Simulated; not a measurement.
# SePbLiSi3Pd, PBE: a self-consistent calculation at fixed positions

Program: an electronic-structure code (development build), plane waves with its own PAW datasets. The cell is a stack of two films. It was generated, and needn't be a real material.

## Input

Lengths are in Å, energies in eV and positions fractional. Keys for the starting density, mixing and convergence are left out.

```yaml
crystal:
  lattice:
    - [4.195089, -0.008777, 0.046084]
    - [0.008777, -4.324248, -0.006689]
    - [0.096742, 0.014041, 8.882395]
  atoms:
    - { symbol: Se, position: [0.745598, 0.778273, 0.182192] }
    - { symbol: Pb, position: [0.245756, 0.258538, 0.180246] }
    - { symbol: Li, position: [0.097369, 0.885552, 0.76532] }
    - { symbol: Si, position: [0.602297, 0.886431, 0.613925] }
    - { symbol: Si, position: [0.095321, 0.387016, 0.614028] }
    - { symbol: Pd, position: [0.597344, 0.387888, 0.904248] }
    - { symbol: Si, position: [0.60273, 0.372825, 0.461146] }
kpoints:
  mp_grid: { grid: [4, 4, 2], shift: [0.0, 0.5, 0.5] }
magnetization:
  spin_polarized: false
scf:
  occupations: { method: cold, width: 0.0244 }
  lower_state_search: "off"
hamiltonian:
  pseudopotentials: { kind: paw }
  xc: pbe
basis:
  ecutwfc: 420
```

## Result

- Free energy: -26458.4726 eV per cell, -3779.7818 eV per atom (its zero depends on the PAW datasets)
- Energy extrapolated to zero smearing: -26458.4725 eV per cell
- Valence electrons: 63
- k-points at the start of the run: 16
- Spin: not polarised

Electrons near each atom are the smooth valence density's integral over a sphere (radii in Å: Se 1.40, Pb 1.40, Li 1.40, Si 1.40, Pd 1.40). The spheres may overlap, only waves up to 11 Å⁻¹ are summed, and the values aren't ionic charges.

| Atom | Electrons |
|---|---|
| Se 1 | 14.87 |
| Pb 2 | 11.92 |
| Li 3 | 2.86 |
| Si 4 | 3.06 |
| Si 5 | 3.10 |
| Pd 6 | 16.95 |
| Si 7 | 3.21 |

Long-wave Fourier components of the smooth valence density, as its integral over the cell times exp(-iG·r), in electrons:

| h k l | d, Å | Re | Im |
|---|---|---|---|
| 0 0 1 | 8.881 | 17.5 | -9.34 |
| 0 0 2 | 4.440 | -9.58 | -6.99 |
| 0 1 0 | 4.324 | -9.04 | -6.46 |
| 1 0 0 | 4.194 | -11.6 | 11.4 |
| 0 1 -1 | 3.893 | -12.8 | 0.80 |
| 0 1 1 | 3.883 | -0.43 | -10.4 |
| 1 0 1 | 3.825 | -7.82 | 2.38 |
| 1 0 -1 | 3.761 | -7.78 | 10.6 |
| 0 1 -2 | 3.103 | -16.2 | 2.75 |
| 0 1 2 | 3.093 | 3.30 | -16.8 |
| 1 0 2 | 3.083 | -9.78 | -7.50 |
| 1 1 0 | 3.017 | -5.87 | 3.16 |
| 1 0 -2 | 3.016 | -1.74 | 10.7 |
| 1 -1 0 | 3.004 | 21.1 | -9.25 |

This state isn't known to be the ground state.
